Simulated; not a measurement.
# Ag6S2I2, r2SCAN: a self-consistent calculation at fixed positions

Program: an electronic-structure code (development build), plane waves with its own PAW datasets. The cell is strained, with displaced atoms. It was generated, and needn't be a real material.

## Input

Lengths are in Å, energies in eV and positions fractional. Keys for the starting density, mixing and convergence are left out.

```yaml
crystal:
  lattice:
    - [5.044796, -0.018143, -4.928589]
    - [0.020765, 5.005626, 0.038908]
    - [4.916755, 0.059674, 4.800547]
  atoms:
    - { symbol: Ag, position: [0.240455, 0.504781, 0.24343] }
    - { symbol: Ag, position: [0.755705, 0.481562, 0.728018] }
    - { symbol: Ag, position: [0.260526, 0.506053, 0.759254] }
    - { symbol: Ag, position: [0.755005, 0.487086, 0.237112] }
    - { symbol: Ag, position: [0.972886, 0.018778, 0.492405] }
    - { symbol: Ag, position: [0.530031, 0.011553, 0.971419] }
    - { symbol: S, position: [0.98918, 0.534735, 0.491068] }
    - { symbol: S, position: [0.492175, 0.48529, 0.025323] }
    - { symbol: I, position: [0.972177, 0.967502, 0.02204] }
    - { symbol: I, position: [0.483061, 0.996525, 0.479023] }
kpoints:
  mp_grid: { grid: [3, 4, 3], shift: [0.5, 0.5, 0.0] }
magnetization:
  spin_polarized: false
scf:
  occupations: { method: fermi_dirac, width: 0.0861 }
  lower_state_search: "off"
hamiltonian:
  pseudopotentials: { kind: paw }
  xc: r2scan
basis:
  ecutwfc: 500
```

## Result

- Free energy: -62492.1804 eV per cell, -6249.2180 eV per atom (its zero depends on the PAW datasets)
- Energy extrapolated to zero smearing: -62492.1804 eV per cell
- Valence electrons: 160
- k-points at the start of the run: 18
- Spin: not polarised

Electrons near each atom are the smooth valence density's integral over a sphere (radii in Å: Ag 1.40, S 1.32, I 1.40). The spheres may overlap, only waves up to 11 Å⁻¹ are summed, and the values aren't ionic charges.

| Atom | Electrons |
|---|---|
| Ag 1 | 18.10 |
| Ag 2 | 18.00 |
| Ag 3 | 17.89 |
| Ag 4 | 18.06 |
| Ag 5 | 17.96 |
| Ag 6 | 17.96 |
| S 7 | 5.60 |
| S 8 | 5.59 |
| I 9 | 15.08 |
| I 10 | 15.07 |

Long-wave Fourier components of the smooth valence density, as the integral over the cell of the density times exp(-iG·r), in electrons:

| h k l | d, Å | Re | Im |
|---|---|---|---|
| 1 0 0 | 7.051 | 0.95 | 7.40 |
| 0 0 1 | 6.869 | 0.40 | -3.07 |
| 0 1 0 | 5.005 | -13.7 | -1.49 |
| 1 0 1 | 4.979 | -13.5 | -4.12 |
| 1 0 -1 | 4.863 | -13.0 | 6.13 |
| 1 -1 0 | 4.092 | -5.21 | 3.51 |
| 0 1 1 | 4.079 | -0.24 | 1.55 |
| 1 1 0 | 4.071 | 2.74 | 8.82 |
| 0 1 -1 | 4.012 | -1.98 | 2.30 |
| 1 1 1 | 3.545 | 0.97 | 9.57 |
| 2 0 0 | 3.525 | -0.88 | 8.75 |
| 1 -1 -1 | 3.516 | 2.75 | 3.67 |
| 1 -1 1 | 3.515 | 1.62 | -1.22 |
| 1 1 -1 | 3.460 | 1.08 | 11.6 |

This state isn't known to be the ground state.
